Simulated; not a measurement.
# SnAs2S6K2Se, PBE: a self-consistent calculation at fixed positions

Program: an electronic-structure code (development build), plane waves with its own PAW datasets. The cell is a crystal's, with a point defect. It was generated, and needn't be a real material.

## Input

Lengths are in Å, energies in eV and positions fractional. Keys for the starting density, mixing and convergence are left out.

```yaml
crystal:
  lattice:
    - [3.461878, 6.079624, -0.105872]
    - [-3.664354, 6.196523, -0.152196]
    - [0.049683, -0.159799, 7.383869]
  atoms:
    - { symbol: Sn, position: [0.002924, 0.005477, 0.997347] }
    - { symbol: As, position: [0.342267, 0.331676, 0.065442] }
    - { symbol: As, position: [0.672541, 0.657217, 0.925526] }
    - { symbol: S, position: [0.119968, 0.220005, 0.228536] }
    - { symbol: S, position: [0.660755, 0.108188, 0.229996] }
    - { symbol: S, position: [0.23468, 0.651266, 0.222809] }
    - { symbol: S, position: [0.891941, 0.785131, 0.766362] }
    - { symbol: S, position: [0.326588, 0.895875, 0.772857] }
    - { symbol: S, position: [0.785378, 0.330776, 0.78416] }
    - { symbol: K, position: [0.328123, 0.332172, 0.608367] }
    - { symbol: K, position: [0.666852, 0.670517, 0.400825] }
    - { symbol: Se, position: [0.858752, 0.067731, 0.530035] }
kpoints:
  mp_grid: { grid: [3, 3, 3], shift: [0.0, 0.0, 0.5] }
magnetization:
  spin_polarized: false
scf:
  occupations: { method: fermi_dirac }
  lower_state_search: "off"
hamiltonian:
  pseudopotentials: { kind: paw }
  xc: pbe
basis:
  ecutwfc: 420
```

## Result

- Free energy: -29697.3259 eV per cell, -2474.7772 eV per atom (its zero depends on the PAW datasets)
- Energy extrapolated to zero smearing: -29697.2240 eV per cell
- Valence electrons: 114
- k-points at the start of the run: 14
- Spin: not polarised

Electrons near each atom are the smooth valence density's integral over a sphere (radii in Å: Sn 1.40, As 1.40, S 1.32, K 1.40, Se 1.40). The spheres may overlap, only waves up to 11 Å⁻¹ are summed, and the values aren't ionic charges.

| Atom | Electrons |
|---|---|
| Sn 1 | 12.09 |
| As 2 | 13.93 |
| As 3 | 13.87 |
| S 4 | 5.20 |
| S 5 | 5.25 |
| S 6 | 5.22 |
| S 7 | 5.21 |
| S 8 | 5.20 |
| S 9 | 5.34 |
| K 10 | 7.81 |
| K 11 | 7.80 |
| Se 12 | 14.84 |

Long-wave Fourier components of the smooth valence density, as its integral over the cell times exp(-iG·r), in electrons:

| h k l | d, Å | Re | Im |
|---|---|---|---|
| 0 0 1 | 7.378 | 15.0 | 3.98 |
| 0 1 0 | 6.248 | 8.38 | -7.17 |
| 1 1 0 | 6.131 | 8.30 | 6.10 |
| 1 0 0 | 6.074 | 4.25 | 10.7 |
| 0 1 -1 | 4.846 | -0.12 | 1.59 |
| 1 1 -1 | 4.817 | -12.8 | -8.54 |
| 1 0 -1 | 4.714 | 7.10 | -13.0 |
| 0 1 1 | 4.694 | -14.7 | 6.14 |
| 1 0 1 | 4.665 | -13.6 | -7.47 |
| 1 1 1 | 4.621 | 2.55 | -3.77 |
| 0 0 2 | 3.689 | 18.0 | -3.38 |
| 1 2 0 | 3.596 | 46.6 | 0.34 |
| 1 -1 0 | 3.562 | 38.4 | 10.4 |
| 2 1 0 | 3.497 | 37.3 | 9.60 |

This state isn't known to be the ground state.
